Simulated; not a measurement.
# Si2LuB2, r2SCAN: a self-consistent calculation at fixed positions

Program: an electronic-structure code (development build), plane waves with its own PAW datasets. The cell is a known structure type with other elements put in, then strained and with its atoms displaced. It was generated, and needn't be a real material.

## Input

Lengths are in Å, energies in eV and positions fractional. Keys for the starting density, mixing and convergence are left out.

```yaml
crystal:
  lattice:
    - [-0.031525, 3.640566, -0.039748]
    - [3.756457, -0.031525, -0.041698]
    - [1.91781, 1.857276, -5.094227]
  atoms:
    - { symbol: Si, position: [0.752859, 0.272497, 0.491771] }
    - { symbol: Si, position: [0.249477, 0.739641, 0.505604] }
    - { symbol: Lu, position: [0.990891, 0.993563, 0.002588] }
    - { symbol: B, position: [0.376713, 0.369252, 0.253081] }
    - { symbol: B, position: [0.64165, 0.625517, 0.741998] }
kpoints:
  mp_grid: { grid: [5, 5, 4], shift: [0.0, 0.0, 0.5] }
magnetization:
  spin_polarized: false
scf:
  occupations: { method: fermi_dirac, width: 0.0544 }
  lower_state_search: "off"
hamiltonian:
  pseudopotentials: { kind: paw }
  xc: r2scan
basis:
  ecutwfc: 500
```

## Result

- Free energy: -16333.7347 eV per cell, -3266.7469 eV per atom (its zero depends on the PAW datasets)
- Energy extrapolated to zero smearing: -16333.7203 eV per cell
- Valence electrons: 39
- k-points at the start of the run: 50
- Spin: not polarised

Electrons near each atom are the smooth valence density's integral over a sphere (radii in Å: Si 1.40, Lu 1.40, B 1.15). The spheres may overlap, only waves up to 11 Å⁻¹ are summed, and the values aren't ionic charges.

| Atom | Electrons |
|---|---|
| Si 1 | 3.73 |
| Si 2 | 3.74 |
| Lu 3 | 22.83 |
| B 4 | 2.75 |
| B 5 | 2.76 |

Long-wave Fourier components of the smooth valence density, as its integral over the cell times exp(-iG·r), in electrons:

| h k l | d, Å | Re | Im |
|---|---|---|---|
| 0 0 1 | 5.052 | 16.1 | -0.40 |
| 0 1 1 | 3.546 | 16.5 | 0.37 |
| 0 1 0 | 3.495 | 15.9 | 0.73 |
| 1 0 1 | 3.448 | 16.1 | 0.87 |
| 1 0 0 | 3.401 | 16.1 | 1.20 |
| 1 -1 0 | 2.637 | 16.7 | 0.04 |
| 1 1 1 | 2.591 | 16.5 | 1.27 |
| 0 1 2 | 2.535 | 16.9 | 0.20 |
| 0 0 2 | 2.526 | 14.3 | -0.55 |
| 1 0 2 | 2.499 | 16.6 | 0.33 |
| 0 1 -1 | 2.480 | 16.7 | 0.85 |
| 1 0 -1 | 2.446 | 16.3 | 0.99 |
| 1 -1 -1 | 2.337 | 15.0 | 0.51 |
| 1 -1 1 | 2.337 | 15.1 | 0.05 |

This state isn't known to be the ground state.
